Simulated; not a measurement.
# Br3NiSr, BLYP: a self-consistent calculation at fixed positions

Program: an electronic-structure code (development build), plane waves with its own PAW datasets. The cell is a known structure type with other elements put in, then strained and with its atoms displaced. It was generated, and needn't be a real material.

## Input

Lengths are in Å, energies in eV and positions fractional. Keys for the starting density, mixing and convergence are left out.

```yaml
crystal:
  lattice:
    - [-0.02095, 4.856127, -0.006278]
    - [4.940721, -0.02095, 0.029118]
    - [2.426468, 2.424794, -5.666165]
  atoms:
    - { symbol: Br, position: [0.713544, 0.200889, 0.498731] }
    - { symbol: Br, position: [0.320989, 0.75086, 0.488758] }
    - { symbol: Br, position: [0.399411, 0.448743, 0.171118] }
    - { symbol: Ni, position: [0.668759, 0.73138, 0.643654] }
    - { symbol: Sr, position: [0.051681, 0.062275, 0.002857] }
kpoints:
  mp_grid: { grid: [4, 4, 3], shift: [0.0, 0.5, 0.0] }
magnetization:
  spin_polarized: false
scf:
  occupations: { method: methfessel_paxton, width: 0.0177 }
  lower_state_search: "off"
hamiltonian:
  pseudopotentials: { kind: paw }
  xc: blyp
basis:
  ecutwfc: 420
```

## Result

- Free energy: -17792.0738 eV per cell, -3558.4148 eV per atom (its zero depends on the PAW datasets)
- Energy extrapolated to zero smearing: -17792.0738 eV per cell
- Valence electrons: 49
- k-points at the start of the run: 24
- Spin: not polarised

Electrons near each atom are the smooth valence density's integral over a sphere (radii in Å: Br 1.40, Ni 1.38, Sr 1.40). The spheres may overlap, only waves up to 11 Å⁻¹ are summed, and the values aren't ionic charges.

| Atom | Electrons |
|---|---|
| Br 1 | 6.31 |
| Br 2 | 6.21 |
| Br 3 | 6.10 |
| Ni 4 | 17.66 |
| Sr 5 | 7.88 |

Long-wave Fourier components of the smooth valence density, as its integral over the cell times exp(-iG·r), in electrons:

| h k l | d, Å | Re | Im |
|---|---|---|---|
| 0 0 1 | 5.677 | -11.2 | 7.51 |
| 0 1 0 | 4.550 | 1.10 | 11.8 |
| 0 1 1 | 4.511 | -9.91 | -10.6 |
| 1 0 1 | 4.469 | -1.41 | -14.9 |
| 1 0 0 | 4.461 | -8.51 | 9.06 |
| 1 -1 0 | 3.478 | 15.3 | 8.96 |
| 1 1 1 | 3.449 | 15.0 | -8.45 |
| 0 1 -1 | 3.022 | 14.3 | -11.9 |
| 1 0 2 | 2.989 | 15.6 | 5.02 |
| 0 1 2 | 2.988 | 18.8 | -0.56 |
| 1 0 -1 | 2.982 | 20.0 | -6.64 |
| 1 -1 1 | 2.979 | 0.21 | 3.58 |
| 1 1 0 | 2.956 | -1.03 | -8.39 |
| 1 -1 -1 | 2.953 | 6.62 | -11.5 |

This state isn't known to be the ground state.
